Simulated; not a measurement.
# Cu4S8, a composed functional: a self-consistent calculation at fixed positions

Program: an electronic-structure code (development build), plane waves with its own PAW datasets. The cell matches entry 2101636 of the Crystallography Open Database, at 1.027 times its volume per atom.

## Input

Lengths are in Å, energies in eV and positions fractional. Keys for the starting density, mixing and convergence are left out.

```yaml
crystal:
  lattice:
    - [5.76065529, 0.0, 0.0]
    - [0.0, 5.75863719, 0.0]
    - [-0.00100905, 0.0, 5.75964624]
  atoms:
    - { symbol: Cu, position: [0.7591, 0.1, 0.494] }
    - { symbol: Cu, position: [0.2409, 0.6, 0.506] }
    - { symbol: Cu, position: [0.2513, 0.107, 0.998] }
    - { symbol: Cu, position: [0.7487, 0.607, 0.002] }
    - { symbol: S, position: [0.855, 0.004, 0.101] }
    - { symbol: S, position: [0.145, 0.504, 0.899] }
    - { symbol: S, position: [0.15, 0.003, 0.602] }
    - { symbol: S, position: [0.85, 0.503, 0.398] }
    - { symbol: S, position: [0.647, 0.212, 0.894] }
    - { symbol: S, position: [0.353, 0.712, 0.106] }
    - { symbol: S, position: [0.357, 0.211, 0.395] }
    - { symbol: S, position: [0.643, 0.711, 0.605] }
kpoints:
  mp_grid: { grid: [3, 3, 3], shift: [0.0, 0.0, 0.0] }
magnetization:
  spin_polarized: false
scf:
  occupations: { method: fermi_dirac }
  lower_state_search: "off"
hamiltonian:
  pseudopotentials: { kind: paw }
  xc: { exchange: slater, correlation: pbe }
basis:
  ecutwfc: 420
```

## Result

- Free energy: -32921.9697 eV per cell, -2743.4975 eV per atom (its zero depends on the PAW datasets)
- Energy extrapolated to zero smearing: -32921.8291 eV per cell
- Valence electrons: 124
- k-points at the start of the run: 10
- Spin: not polarised

Electrons near each atom are the smooth valence density's integral over a sphere (radii in Å: Cu 1.40, S 1.32). The spheres may overlap, only waves up to 11 Å⁻¹ are summed, and the values aren't ionic charges.

| Atom | Electrons |
|---|---|
| Cu 1 | 18.66 |
| Cu 2 | 18.66 |
| Cu 3 | 18.66 |
| Cu 4 | 18.66 |
| S 5 | 5.38 |
| S 6 | 5.38 |
| S 7 | 5.38 |
| S 8 | 5.38 |
| S 9 | 5.36 |
| S 10 | 5.36 |
| S 11 | 5.37 |
| S 12 | 5.37 |

Long-wave Fourier components of the smooth valence density, as the integral over the cell of the density times exp(-iG·r), in electrons:

| h k l | d, Å | Re | Im |
|---|---|---|---|
| 1 0 0 | 5.761 | 1.48 | 0.00 |
| 1 0 -1 | 4.073 | -3.30 | 0.00 |
| 1 0 1 | 4.073 | -0.34 | 0.00 |
| 1 1 0 | 4.073 | -1.01 | 0.67 |
| 1 -1 0 | 4.073 | 1.01 | 0.67 |
| 0 1 1 | 4.072 | -0.45 | -0.65 |
| 0 1 -1 | 4.072 | 0.45 | 0.65 |
| 1 1 -1 | 3.325 | -29.4 | -38.8 |
| 1 -1 -1 | 3.325 | 29.4 | -38.8 |
| 1 1 1 | 3.325 | -29.4 | -39.0 |
| 1 -1 1 | 3.325 | 29.4 | -39.0 |
| 2 0 0 | 2.880 | -61.6 | 0.00 |
| 0 0 2 | 2.880 | 61.8 | 0.00 |
| 0 2 0 | 2.879 | 16.2 | -59.5 |

This state isn't known to be the ground state.
